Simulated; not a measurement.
# WSi7C8, r2SCAN: a self-consistent calculation at fixed positions

Program: an electronic-structure code (development build), plane waves with its own PAW datasets. The cell is a crystal's, with a point defect. It was generated, and needn't be a real material.

## Input

Lengths are in Å, energies in eV and positions fractional. Keys for the starting density, mixing and convergence are left out.

```yaml
crystal:
  lattice:
    - [0.0, 4.42230978, 4.42230978]
    - [4.42230978, 0.0, 4.42230978]
    - [4.42230978, 4.42230978, 0.0]
  atoms:
    - { symbol: W, position: [0.0, 0.0, 0.0], spin: 2.0 }
    - { symbol: Si, position: [0.0, 0.0, 0.5] }
    - { symbol: Si, position: [0.0, 0.5, 0.0] }
    - { symbol: Si, position: [0.0, 0.5, 0.5] }
    - { symbol: Si, position: [0.5, 0.0, 0.0] }
    - { symbol: Si, position: [0.5, 0.0, 0.5] }
    - { symbol: Si, position: [0.5, 0.5, 0.0] }
    - { symbol: Si, position: [0.5, 0.5, 0.5] }
    - { symbol: C, position: [0.125, 0.125, 0.125] }
    - { symbol: C, position: [0.125, 0.125, 0.625] }
    - { symbol: C, position: [0.125, 0.625, 0.125] }
    - { symbol: C, position: [0.125, 0.625, 0.625] }
    - { symbol: C, position: [0.625, 0.125, 0.125] }
    - { symbol: C, position: [0.625, 0.125, 0.625] }
    - { symbol: C, position: [0.625, 0.625, 0.125] }
    - { symbol: C, position: [0.625, 0.625, 0.625] }
kpoints:
  mp_grid: { grid: [4, 4, 4], shift: [0.0, 0.0, 0.0] }
magnetization:
  spin_polarized: true
scf:
  occupations: { method: gaussian, width: 0.0258 }
hamiltonian:
  pseudopotentials: { kind: paw }
  xc: r2scan
basis:
  ecutwfc: 500
```

## Result

- Free energy: -16883.7022 eV per cell, -1055.2314 eV per atom (its zero depends on the PAW datasets)
- Energy extrapolated to zero smearing: -16883.7020 eV per cell
- Valence electrons: 74
- k-points at the start of the run: 8
- Spin: collinear
- Total spin moment of the cell: about 1.5 μB

Electrons near each atom are the smooth valence density's integral over a sphere (radii in Å: W 1.40, Si 1.40, C 1.06). The spheres may overlap, only waves up to 11 Å⁻¹ are summed, and the values aren't ionic charges. The spin moments are the program's own, from other spheres that don't overlap.

| Atom | Electrons | Spin moment, μB |
|---|---|---|
| W 1 | 13.57 | 0.39 |
| Si 2 | 4.35 | 0.02 |
| Si 3 | 4.35 | 0.02 |
| Si 4 | 4.35 | 0.02 |
| Si 5 | 4.35 | 0.02 |
| Si 6 | 4.35 | 0.02 |
| Si 7 | 4.35 | 0.02 |
| Si 8 | 4.34 | 0.01 |
| C 9 | 4.33 | 0.01 |
| C 10 | 4.33 | 0.01 |
| C 11 | 4.33 | 0.01 |
| C 12 | 4.19 | 0.00 |
| C 13 | 4.33 | 0.01 |
| C 14 | 4.19 | 0.00 |
| C 15 | 4.19 | 0.00 |
| C 16 | 4.19 | 0.00 |

Long-wave Fourier components of the smooth valence density, as its integral over the cell times exp(-iG·r), in electrons:

| h k l | d, Å | Re | Im |
|---|---|---|---|
| 0 0 1 | 5.106 | 8.42 | 0.00 |
| 0 1 0 | 5.106 | 8.42 | 0.00 |
| 1 0 0 | 5.106 | 8.42 | 0.00 |
| 1 1 1 | 5.106 | 8.42 | 0.00 |
| 0 1 1 | 4.422 | 7.99 | 0.00 |
| 1 0 1 | 4.422 | 7.99 | 0.00 |
| 1 1 0 | 4.422 | 7.99 | 0.00 |
| 0 1 -1 | 3.127 | 6.60 | 0.00 |
| 1 0 -1 | 3.127 | 6.60 | 0.00 |
| 1 1 2 | 3.127 | 6.60 | 0.00 |
| 1 -1 0 | 3.127 | 6.60 | 0.00 |
| 1 2 1 | 3.127 | 6.60 | 0.00 |
| 2 1 1 | 3.127 | 6.60 | 0.00 |
| 0 1 2 | 2.667 | 5.74 | 0.00 |

This state isn't known to be the ground state.
